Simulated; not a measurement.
# NaScSe2, LDA: a self-consistent calculation at fixed positions

Program: an electronic-structure code (development build), plane waves with its own PAW datasets. The cell matches entry 7062019 of the Crystallography Open Database, at 1.027 times its volume per atom.

## Input

Lengths are in Å, energies in eV and positions fractional. Keys for the starting density, mixing and convergence are left out.

```yaml
crystal:
  lattice:
    - [1.97688, 3.424056, 0.0]
    - [-1.97688, 3.424056, 0.0]
    - [0.0, -2.282701, 6.963715]
  atoms:
    - { symbol: Na, position: [0.0, 0.0, 0.0] }
    - { symbol: Sc, position: [0.5, 0.5, 0.5] }
    - { symbol: Se, position: [0.23958, 0.23958, 0.71874] }
    - { symbol: Se, position: [0.76042, 0.76042, 0.28126] }
kpoints:
  mp_grid: { grid: [5, 5, 3], shift: [0.5, 0.5, 0.5] }
magnetization:
  spin_polarized: false
scf:
  occupations: { method: fermi_dirac, width: 0.0278 }
  lower_state_search: "off"
hamiltonian:
  pseudopotentials: { kind: paw }
  xc: lda
basis:
  ecutwfc: 420
```

## Result

- Free energy: -14328.5170 eV per cell, -3582.1293 eV per atom (its zero depends on the PAW datasets)
- Energy extrapolated to zero smearing: -14328.5170 eV per cell
- Valence electrons: 52
- k-points at the start of the run: 24
- Spin: not polarised

Electrons near each atom are the smooth valence density's integral over a sphere (radii in Å: Na 1.40, Sc 1.40, Se 1.40). The spheres may overlap, only waves up to 11 Å⁻¹ are summed, and the values aren't ionic charges.

| Atom | Electrons |
|---|---|
| Na 1 | 8.27 |
| Sc 2 | 9.45 |
| Se 3 | 15.09 |
| Se 4 | 15.09 |

Long-wave Fourier components of the smooth valence density, as its integral over the cell times exp(-iG·r), in electrons:

| h k l | d, Å | Re | Im |
|---|---|---|---|
| 0 0 1 | 6.964 | -7.10 | 0.00 |
| 0 0 2 | 3.482 | -8.06 | 0.00 |
| 0 1 0 | 3.379 | 1.64 | 0.00 |
| 1 1 -1 | 3.379 | 1.64 | 0.00 |
| 1 0 0 | 3.379 | 1.64 | 0.00 |
| 0 1 -1 | 3.254 | -9.29 | 0.00 |
| 1 1 0 | 3.254 | -9.29 | 0.00 |
| 1 0 -1 | 3.254 | -9.29 | 0.00 |
| 0 1 1 | 2.864 | 33.0 | 0.00 |
| 1 1 -2 | 2.864 | 33.0 | 0.00 |
| 1 0 1 | 2.864 | 33.0 | 0.00 |
| 0 1 -2 | 2.648 | 7.14 | 0.00 |
| 1 1 1 | 2.648 | 7.14 | 0.00 |
| 1 0 -2 | 2.648 | 7.14 | 0.00 |

This state isn't known to be the ground state.
